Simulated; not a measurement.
# Nb4Se8Ga, a composed functional: a self-consistent calculation at fixed positions

Program: an electronic-structure code (development build), plane waves with its own PAW datasets. The cell is a slab in vacuum. It was generated, and needn't be a real material.

## Input

Lengths are in Å, energies in eV and positions fractional. Keys for the starting density, mixing and convergence are left out.

```yaml
crystal:
  lattice:
    - [7.373984, 0.0, 0.0]
    - [3.526887, -6.320943, 0.0]
    - [0.0, 0.0, 18.2948]
  atoms:
    - { symbol: Nb, position: [0.558282, 0.57286, 0.167253] }
    - { symbol: Nb, position: [0.525305, 0.000183, 0.163417] }
    - { symbol: Nb, position: [0.672456, 0.713504, 0.294621] }
    - { symbol: Nb, position: [0.962282, 0.534516, 0.167641] }
    - { symbol: Se, position: [0.858168, 0.89374, 0.24302] }
    - { symbol: Se, position: [0.857706, 0.350503, 0.227773] }
    - { symbol: Se, position: [0.709074, 0.711995, 0.063721] }
    - { symbol: Se, position: [0.301893, 0.902447, 0.240346] }
    - { symbol: Se, position: [0.260828, 0.209192, 0.064915] }
    - { symbol: Se, position: [0.24982, 0.652575, 0.076619] }
    - { symbol: Se, position: [0.327683, 0.382474, 0.225674] }
    - { symbol: Se, position: [0.637888, 0.248472, 0.079482] }
    - { symbol: Ga, position: [0.006495, 0.068354, 0.019482] }
kpoints:
  mp_grid: { grid: [3, 3, 1], shift: [0.0, 0.5, 0.0] }
magnetization:
  spin_polarized: false
scf:
  occupations: { method: cold, width: 0.0117 }
  lower_state_search: "off"
hamiltonian:
  pseudopotentials: { kind: paw }
  xc: { exchange: rpbe, correlation: none }
basis:
  ecutwfc: 420
```

## Result

- Free energy: -65194.8064 eV per cell, -5014.9851 eV per atom (its zero depends on the PAW datasets)
- Energy extrapolated to zero smearing: -65194.8061 eV per cell
- Valence electrons: 193
- k-points at the start of the run: 5
- Spin: not polarised

Electrons near each atom are the smooth valence density's integral over a sphere (radii in Å: Nb 1.40, Se 1.40, Ga 1.40). The spheres may overlap, only waves up to 11 Å⁻¹ are summed, and the values aren't ionic charges.

| Atom | Electrons |
|---|---|
| Nb 1 | 11.65 |
| Nb 2 | 11.40 |
| Nb 3 | 11.42 |
| Nb 4 | 11.67 |
| Se 5 | 15.13 |
| Se 6 | 15.75 |
| Se 7 | 15.14 |
| Se 8 | 15.18 |
| Se 9 | 15.00 |
| Se 10 | 14.91 |
| Se 11 | 15.09 |
| Se 12 | 15.02 |
| Ga 13 | 11.63 |

Long-wave Fourier components of the smooth valence density, as its integral over the cell times exp(-iG·r), in electrons:

| h k l | d, Å | Re | Im |
|---|---|---|---|
| 0 0 1 | 18.295 | 91.7 | -137 |
| 0 0 2 | 9.147 | -37.4 | -87.1 |
| 1 0 0 | 6.439 | -11.3 | 9.42 |
| 0 1 0 | 6.321 | -5.47 | 6.22 |
| 1 1 0 | 6.299 | -11.8 | -9.95 |
| 0 0 3 | 6.098 | -17.3 | 1.91 |
| 1 0 1 | 6.074 | 5.78 | 8.59 |
| 1 0 -1 | 6.074 | -15.2 | -14.9 |
| 0 1 1 | 5.974 | 8.14 | 0.62 |
| 0 1 -1 | 5.974 | -12.2 | -17.1 |
| 1 1 1 | 5.956 | -6.96 | 14.3 |
| 1 1 -1 | 5.956 | 8.50 | -13.6 |
| 1 0 2 | 5.266 | 2.62 | 2.79 |
| 1 0 -2 | 5.266 | 7.27 | -24.3 |

This state isn't known to be the ground state.
